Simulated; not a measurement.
# Ba2F2Zn2P2, LDA: a self-consistent calculation at fixed positions

Program: an electronic-structure code (development build), plane waves with its own PAW datasets. The cell is a known structure type with other elements put in, at an estimated volume, with no exact symmetry. It was generated, and needn't be a real material.

## Input

Lengths are in Å, energies in eV and positions fractional. Keys for the starting density, mixing and convergence are left out.

```yaml
crystal:
  lattice:
    - [4.19590617, -0.04372897, 0.04425864]
    - [-0.04372897, 4.21220509, -0.03070802]
    - [0.09751372, -0.06765817, 9.36804685]
  atoms:
    - { symbol: Ba, position: [0.690754, 0.767894, 0.358871] }
    - { symbol: Ba, position: [0.225451, 0.27473, 0.62689] }
    - { symbol: F, position: [0.202359, 0.716458, 0.500724] }
    - { symbol: F, position: [0.728764, 0.287715, 0.507958] }
    - { symbol: Zn, position: [0.22117, 0.7521, 0.996611] }
    - { symbol: Zn, position: [0.725864, 0.249859, 0.983132] }
    - { symbol: P, position: [0.177668, 0.220984, 0.140837] }
    - { symbol: P, position: [0.742102, 0.768954, 0.82897] }
kpoints:
  mp_grid: { grid: [4, 4, 2], shift: [0.0, 0.5, 0.0] }
magnetization:
  spin_polarized: false
scf:
  occupations: { method: fermi_dirac }
  lower_state_search: "off"
hamiltonian:
  pseudopotentials: { kind: paw }
  xc: lda
basis:
  ecutwfc: 420
```

## Result

- Free energy: -21099.5359 eV per cell, -2637.4420 eV per atom (its zero depends on the PAW datasets)
- Energy extrapolated to zero smearing: -21099.5356 eV per cell
- Valence electrons: 68
- k-points at the start of the run: 16
- Spin: not polarised

Electrons near each atom are the smooth valence density's integral over a sphere (radii in Å: Ba 1.40, F 0.96, Zn 1.40, P 1.39). The spheres may overlap, only waves up to 11 Å⁻¹ are summed, and the values aren't ionic charges.

| Atom | Electrons |
|---|---|
| Ba 1 | 7.40 |
| Ba 2 | 7.51 |
| F 3 | 6.76 |
| F 4 | 6.75 |
| Zn 5 | 11.25 |
| Zn 6 | 11.25 |
| P 7 | 4.45 |
| P 8 | 4.42 |

Long-wave Fourier components of the smooth valence density, as its integral over the cell times exp(-iG·r), in electrons:

| h k l | d, Å | Re | Im |
|---|---|---|---|
| 0 0 1 | 9.366 | 2.68 | 1.84 |
| 0 0 2 | 4.683 | 28.7 | 1.18 |
| 0 1 0 | 4.211 | -1.94 | 0.05 |
| 1 0 0 | 4.195 | 1.37 | 0.24 |
| 0 1 -1 | 3.861 | -0.33 | 1.10 |
| 1 0 1 | 3.858 | 2.27 | 0.78 |
| 0 1 1 | 3.821 | 7.33 | -1.23 |
| 1 0 -1 | 3.799 | -1.02 | -0.65 |
| 1 0 2 | 3.157 | -10.2 | -4.31 |
| 0 1 -2 | 3.154 | 7.38 | -2.08 |
| 0 0 3 | 3.122 | 7.94 | 3.91 |
| 0 1 2 | 3.109 | -12.4 | -0.10 |
| 1 0 -2 | 3.093 | 12.5 | 1.66 |
| 1 -1 0 | 3.003 | -17.3 | -1.92 |

This state isn't known to be the ground state.
